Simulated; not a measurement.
# Pb2Ti2O6, PBE +U: a self-consistent calculation at fixed positions

Program: an electronic-structure code (development build), plane waves with its own PAW datasets. The cell matches entry 2107533 of the Crystallography Open Database, at 1.032 times its volume per atom.

## Input

Lengths are in Å, energies in eV and positions fractional. Keys for the starting density, mixing and convergence are left out.

```yaml
crystal:
  lattice:
    - [4.01144444, 0.0, 4.01144444]
    - [0.0, 4.01144444, 0.0]
    - [4.01144444, 0.0, -4.01144444]
  atoms:
    - { symbol: Pb, position: [0.0, 0.0, 0.0] }
    - { symbol: Pb, position: [0.5, 0.0, 0.5] }
    - { symbol: Ti, position: [0.0, 0.5, 0.5] }
    - { symbol: Ti, position: [0.5, 0.5, 0.0] }
    - { symbol: O, position: [0.25, 0.5, 0.75] }
    - { symbol: O, position: [0.75, 0.5, 0.25] }
    - { symbol: O, position: [0.0, 0.0, 0.5] }
    - { symbol: O, position: [0.5, 0.0, 0.0] }
    - { symbol: O, position: [0.25, 0.5, 0.25] }
    - { symbol: O, position: [0.75, 0.5, 0.75] }
kpoints:
  mp_grid: { grid: [3, 5, 3], shift: [0.5, 0.0, 0.5] }
magnetization:
  spin_polarized: false
scf:
  occupations: { method: fermi_dirac, width: 0.0143 }
hamiltonian:
  pseudopotentials: { kind: paw }
  xc: pbe
  hubbard:
    projectors: all-electron-ortho-atomic
    sites: [{ species: Ti, l: d, u_eff: 4.34 }]
basis:
  ecutwfc: 420
```

## Result

- Free energy: -32217.3089 eV per cell, -3221.7309 eV per atom (its zero depends on the PAW datasets)
- Energy extrapolated to zero smearing: -32217.3089 eV per cell
- Valence electrons: 88
- k-points at the start of the run: 9
- Spin: not polarised

Electrons near each atom are the smooth valence density's integral over a sphere (radii in Å: Pb 1.40, Ti 1.40, O 0.95). The spheres may overlap, only waves up to 11 Å⁻¹ are summed, and the values aren't ionic charges.

| Atom | Electrons |
|---|---|
| Pb 1 | 11.77 |
| Pb 2 | 11.77 |
| Ti 3 | 11.49 |
| Ti 4 | 11.49 |
| O 5 | 5.68 |
| O 6 | 5.68 |
| O 7 | 5.68 |
| O 8 | 5.68 |
| O 9 | 5.68 |
| O 10 | 5.68 |

Eigenvalues of the Hubbard occupation matrices (for one spin):

- Ti 3 3d: 0.16 0.16 0.16 0.29 0.29
- Ti 4 3d: 0.16 0.16 0.16 0.29 0.29

Long-wave Fourier components of the smooth valence density, as its integral over the cell times exp(-iG·r), in electrons:

| h k l | d, Å | Re | Im |
|---|---|---|---|
| 0 1 0 | 4.011 | -8.57 | 0.00 |
| 1 0 1 | 4.011 | -8.57 | 0.00 |
| 1 0 -1 | 4.011 | -8.57 | 0.00 |
| 0 0 2 | 2.837 | 18.8 | 0.00 |
| 1 1 1 | 2.837 | 18.8 | 0.00 |
| 1 1 -1 | 2.837 | 18.8 | 0.00 |
| 1 -1 1 | 2.837 | 18.8 | 0.00 |
| 1 -1 -1 | 2.837 | 18.8 | 0.00 |
| 2 0 0 | 2.837 | 18.8 | 0.00 |
| 0 1 2 | 2.316 | 21.5 | 0.00 |
| 0 1 -2 | 2.316 | 21.5 | 0.00 |
| 2 1 0 | 2.316 | 21.5 | 0.00 |
| 2 -1 0 | 2.316 | 21.5 | 0.00 |
| 0 2 0 | 2.006 | 36.4 | 0.00 |

This state isn't known to be the ground state.
